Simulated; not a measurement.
# AuCu3, r2SCANh: a self-consistent calculation at fixed positions

Program: an electronic-structure code (development build), plane waves with its own PAW datasets. The cell matches entry 5910053 of the Crystallography Open Database, at 1.012 times its volume per atom.

## Input

Lengths are in Å, energies in eV and positions fractional. Keys for the starting density, mixing and convergence are left out.

```yaml
crystal:
  lattice:
    - [3.76249824, 0.0, 0.0]
    - [0.0, 3.76249824, 0.0]
    - [0.0, 0.0, 3.76249824]
  atoms:
    - { symbol: Au, position: [0.0, 0.0, 0.0] }
    - { symbol: Cu, position: [0.0, 0.5, 0.5], spin: 1.0 }
    - { symbol: Cu, position: [0.5, 0.0, 0.5], spin: 1.0 }
    - { symbol: Cu, position: [0.5, 0.5, 0.0], spin: 1.0 }
kpoints:
  mp_grid: { grid: [5, 5, 5], shift: [0, 0, 0] }
magnetization:
  spin_polarized: true
scf:
  occupations: { method: gaussian, width: 0.0163 }
hamiltonian:
  pseudopotentials: { kind: paw }
  xc: r2scanh
basis:
  ecutwfc: 500
```

## Result

- Free energy: -33053.3332 eV per cell, -8263.3333 eV per atom (its zero depends on the PAW datasets)
- Energy extrapolated to zero smearing: -33053.3331 eV per cell
- Valence electrons: 76
- k-points at the start of the run: 10
- Spin: collinear
- Total spin moment of the cell: about -0.4 μB

Electrons near each atom are the smooth valence density's integral over a sphere (radii in Å: Au 1.40, Cu 1.40). The spheres may overlap, only waves up to 11 Å⁻¹ are summed, and the values aren't ionic charges. The spin moments are the program's own, from other spheres that don't overlap.

| Atom | Electrons | Spin moment, μB |
|---|---|---|
| Au 1 | 18.10 | -0.10 |
| Cu 2 | 18.72 | -0.07 |
| Cu 3 | 18.72 | -0.07 |
| Cu 4 | 18.72 | -0.07 |

Long-wave Fourier components of the smooth valence density, as its integral over the cell times exp(-iG·r), in electrons:

| h k l | d, Å | Re | Im |
|---|---|---|---|
| 0 0 1 | 3.763 | -2.09 | 0.00 |
| 0 1 0 | 3.763 | -2.09 | 0.00 |
| 1 0 0 | 3.763 | -2.09 | 0.00 |
| 0 1 1 | 2.660 | -3.37 | 0.00 |
| 0 1 -1 | 2.660 | -3.37 | 0.00 |
| 1 0 1 | 2.660 | -3.37 | 0.00 |
| 1 0 -1 | 2.660 | -3.37 | 0.00 |
| 1 1 0 | 2.660 | -3.37 | 0.00 |
| 1 -1 0 | 2.660 | -3.37 | 0.00 |
| 1 1 1 | 2.172 | 44.4 | 0.00 |
| 1 1 -1 | 2.172 | 44.4 | 0.00 |
| 1 -1 1 | 2.172 | 44.4 | 0.00 |
| 1 -1 -1 | 2.172 | 44.4 | 0.00 |
| 0 0 2 | 1.881 | 38.9 | 0.00 |

This state isn't known to be the ground state.
